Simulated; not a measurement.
# NdB6, PBE: a self-consistent calculation at fixed positions

Program: an electronic-structure code (development build), plane waves with its own PAW datasets. The cell matches entry 5910021 of the Crystallography Open Database, at 1.005 times its volume per atom.

## Input

Lengths are in Å, energies in eV and positions fractional. Keys for the starting density, mixing and convergence are left out.

```yaml
crystal:
  lattice:
    - [4.12487491, 0.0, 0.0]
    - [0.0, 4.12487491, 0.0]
    - [0.0, 0.0, 4.12487491]
  atoms:
    - { symbol: Nd, position: [0.0, 0.0, 0.0] }
    - { symbol: B, position: [0.5, 0.5, 0.207] }
    - { symbol: B, position: [0.5, 0.5, 0.793] }
    - { symbol: B, position: [0.207, 0.5, 0.5] }
    - { symbol: B, position: [0.793, 0.5, 0.5] }
    - { symbol: B, position: [0.5, 0.207, 0.5] }
    - { symbol: B, position: [0.5, 0.793, 0.5] }
kpoints:
  mp_grid: { grid: [5, 5, 5], shift: [0.5, 0.5, 0.5] }
magnetization:
  spin_polarized: true
scf:
  occupations: { method: fermi_dirac }
hamiltonian:
  pseudopotentials: { kind: paw }
  xc: pbe
basis:
  ecutwfc: 420
```

## Result

- Free energy: -8269.9983 eV per cell, -1181.4283 eV per atom (its zero depends on the PAW datasets)
- Energy extrapolated to zero smearing: -8269.9324 eV per cell
- Valence electrons: 32
- k-points at the start of the run: 63 (the crystal's symmetry wasn't imposed)
- Spin: collinear
- Total spin moment of the cell: about 3.4 μB

Electrons near each atom are the smooth valence density's integral over a sphere (radii in Å: Nd 1.40, B 1.15). The spheres may overlap, only waves up to 11 Å⁻¹ are summed, and the values aren't ionic charges. The spin moments are the program's own, from other spheres that don't overlap.

| Atom | Electrons | Spin moment, μB |
|---|---|---|
| Nd 1 | 11.52 | 3.34 |
| B 2 | 3.70 | 0.00 |
| B 3 | 3.70 | 0.00 |
| B 4 | 3.70 | 0.00 |
| B 5 | 3.70 | 0.00 |
| B 6 | 3.70 | 0.00 |
| B 7 | 3.70 | 0.00 |

Long-wave Fourier components of the smooth valence density, as its integral over the cell times exp(-iG·r), in electrons:

| h k l | d, Å | Re | Im |
|---|---|---|---|
| 0 0 1 | 4.125 | 1.94 | 0.00 |
| 0 1 0 | 4.125 | 1.94 | 0.00 |
| 1 0 0 | 4.125 | 1.94 | 0.00 |
| 0 1 1 | 2.917 | 7.64 | 0.00 |
| 0 1 -1 | 2.917 | 7.64 | 0.00 |
| 1 0 1 | 2.917 | 7.64 | 0.00 |
| 1 0 -1 | 2.917 | 7.64 | 0.00 |
| 1 1 0 | 2.917 | 7.64 | 0.00 |
| 1 -1 0 | 2.917 | 7.64 | 0.00 |
| 1 1 1 | 2.381 | 6.24 | 0.00 |
| 1 1 -1 | 2.381 | 6.24 | 0.00 |
| 1 -1 1 | 2.381 | 6.24 | 0.00 |
| 1 -1 -1 | 2.381 | 6.24 | 0.00 |
| 0 0 2 | 2.062 | 4.90 | 0.00 |

This state isn't known to be the ground state. An open f shell has many self-consistent states, and a run often ends in a higher one.
